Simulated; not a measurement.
# HfF6Rb2, a composed functional: a self-consistent calculation at fixed positions

Program: an electronic-structure code (development build), plane waves with its own PAW datasets. The cell is a slab in vacuum. It was generated, and needn't be a real material.

## Input

Lengths are in Å, energies in eV and positions fractional. Keys for the starting density, mixing and convergence are left out.

```yaml
crystal:
  lattice:
    - [4.82895, 0.0, 0.0]
    - [0.090409, 6.086558, 0.0]
    - [0.0, 0.0, 21.53388568]
  atoms:
    - { symbol: Hf, position: [0.04663, 0.626212, 0.55736765] }
    - { symbol: F, position: [0.259584, 0.832446, 0.52389167] }
    - { symbol: F, position: [0.184913, 0.143886, 0.40018578] }
    - { symbol: F, position: [0.221982, 0.354016, 0.51786368] }
    - { symbol: F, position: [0.815884, 0.366352, 0.60527328] }
    - { symbol: F, position: [0.806925, 0.856995, 0.60206864] }
    - { symbol: F, position: [0.803523, 0.640448, 0.48004825] }
    - { symbol: Rb, position: [0.646553, 0.094504, 0.47697197] }
    - { symbol: Rb, position: [0.315624, 0.578698, 0.39472672] }
kpoints:
  mp_grid: { grid: [4, 3, 1], shift: [0.5, 0.5, 0.0] }
magnetization:
  spin_polarized: false
scf:
  occupations: { method: fermi_dirac }
  lower_state_search: "off"
hamiltonian:
  pseudopotentials: { kind: paw }
  xc: { exchange: r2scan, correlation: pbesol }
efield:
  axis: 3
  dipole_correction: true
basis:
  ecutwfc: 500
```

## Result

- Free energy: -27193.1815 eV per cell, -3021.4646 eV per atom (its zero depends on the PAW datasets)
- Energy extrapolated to zero smearing: -27193.1815 eV per cell
- Valence electrons: 86
- k-points at the start of the run: 6
- Spin: not polarised

Electrons near each atom are the smooth valence density's integral over a sphere (radii in Å: Hf 1.40, F 0.96, Rb 1.40). The spheres may overlap, only waves up to 11 Å⁻¹ are summed, and the values aren't ionic charges.

| Atom | Electrons |
|---|---|
| Hf 1 | 24.42 |
| F 2 | 6.89 |
| F 3 | 6.70 |
| F 4 | 6.76 |
| F 5 | 6.70 |
| F 6 | 6.73 |
| F 7 | 6.76 |
| Rb 8 | 7.48 |
| Rb 9 | 7.45 |

Long-wave Fourier components of the smooth valence density, as its integral over the cell times exp(-iG·r), in electrons:

| h k l | d, Å | Re | Im |
|---|---|---|---|
| 0 0 1 | 21.534 | -77.2 | 7.82 |
| 0 0 2 | 10.767 | 54.5 | -14.6 |
| 0 0 3 | 7.178 | -26.6 | 19.3 |
| 0 1 0 | 6.087 | -17.1 | 15.7 |
| 0 1 1 | 5.857 | 8.46 | -19.8 |
| 0 1 -1 | 5.857 | 22.5 | -10.1 |
| 0 0 4 | 5.383 | 2.93 | -21.0 |
| 0 1 2 | 5.298 | 1.52 | 22.1 |
| 0 1 -2 | 5.298 | -24.0 | 3.50 |
| 1 0 0 | 4.828 | 24.6 | -7.51 |
| 1 0 1 | 4.711 | -31.5 | 17.6 |
| 1 0 -1 | 4.711 | -12.9 | -3.23 |
| 0 1 3 | 4.642 | -10.3 | -22.2 |
| 0 1 -3 | 4.642 | 21.9 | 3.20 |

This state isn't known to be the ground state.
